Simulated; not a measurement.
# I2O4Sr2Bi2, a composed functional +U: a self-consistent calculation at fixed positions

Program: an electronic-structure code (development build), plane waves with its own PAW datasets. The cell matches entry 1533335 of the Crystallography Open Database, at 1.034 times its volume per atom.

## Input

Lengths are in Å, energies in eV and positions fractional. Keys for the starting density, mixing and convergence are left out.

```yaml
crystal:
  lattice:
    - [5.939112, 0.0, 0.0]
    - [2.969556, -6.844193, 0.0]
    - [0.0, 0.0, -5.801564]
  atoms:
    - { symbol: I, position: [0.7445, 0.511, 0.75] }
    - { symbol: I, position: [0.2555, 0.489, 0.25] }
    - { symbol: O, position: [0.247, 0.0, 0.0] }
    - { symbol: O, position: [0.753, 0.0, 0.5] }
    - { symbol: O, position: [0.753, 0.0, 0.0] }
    - { symbol: O, position: [0.247, 0.0, 0.5] }
    - { symbol: Sr, position: [0.405, 0.19, 0.75] }
    - { symbol: Sr, position: [0.595, 0.81, 0.25] }
    - { symbol: Bi, position: [0.0739, 0.8522, 0.75] }
    - { symbol: Bi, position: [0.9261, 0.1478, 0.25] }
kpoints:
  mp_grid: { grid: [4, 3, 3], shift: [0.0, 0.0, 0.5] }
magnetization:
  spin_polarized: false
scf:
  occupations: { method: gaussian, width: 0.0291 }
  lower_state_search: "off"
hamiltonian:
  pseudopotentials: { kind: paw }
  xc: { exchange: r2scan, correlation: pbe }
  hubbard:
    projectors: all-electron-ortho-atomic
    sites:
      - { species: I, l: p, u_eff: 6.33 }
      - { species: O, l: p, u_eff: 1.54 }
basis:
  ecutwfc: 500
```

## Result

- Free energy: -49263.6657 eV per cell, -4926.3666 eV per atom (its zero depends on the PAW datasets)
- Energy extrapolated to zero smearing: -49263.6657 eV per cell
- Valence electrons: 108
- k-points at the start of the run: 14
- Spin: not polarised

Electrons near each atom are the smooth valence density's integral over a sphere (radii in Å: I 1.40, O 0.95, Sr 1.40, Bi 1.40). The spheres may overlap, only waves up to 11 Å⁻¹ are summed, and the values aren't ionic charges.

| Atom | Electrons |
|---|---|
| I 1 | 15.24 |
| I 2 | 15.24 |
| O 3 | 5.70 |
| O 4 | 5.70 |
| O 5 | 5.70 |
| O 6 | 5.70 |
| Sr 7 | 8.06 |
| Sr 8 | 8.06 |
| Bi 9 | 12.58 |
| Bi 10 | 12.58 |

Eigenvalues of the Hubbard occupation matrices (for one spin):

- I 1 5p: 0.96 0.97 0.97
- I 2 5p: 0.96 0.97 0.97
- O 3 2p: 0.82 0.85 0.93
- O 4 2p: 0.82 0.85 0.93
- O 5 2p: 0.82 0.85 0.93
- O 6 2p: 0.82 0.85 0.93

Long-wave Fourier components of the smooth valence density, as its integral over the cell times exp(-iG·r), in electrons:

| h k l | d, Å | Re | Im |
|---|---|---|---|
| 0 1 0 | 6.844 | 14.2 | 0.00 |
| 1 0 0 | 5.448 | 8.07 | 0.00 |
| 1 1 0 | 5.448 | 8.07 | 0.00 |
| 0 1 1 | 4.426 | -6.57 | 0.00 |
| 0 1 -1 | 4.426 | 6.57 | 0.00 |
| 1 0 1 | 3.972 | -9.26 | 0.00 |
| 1 0 -1 | 3.972 | 9.26 | 0.00 |
| 1 1 1 | 3.972 | 9.26 | 0.00 |
| 1 1 -1 | 3.972 | -9.26 | 0.00 |
| 1 2 0 | 3.618 | 8.30 | 0.00 |
| 1 -1 0 | 3.618 | 8.30 | 0.00 |
| 0 2 0 | 3.422 | 29.3 | 0.00 |
| 1 2 1 | 3.070 | -45.9 | 0.00 |
| 1 2 -1 | 3.070 | 45.9 | 0.00 |

This state isn't known to be the ground state.
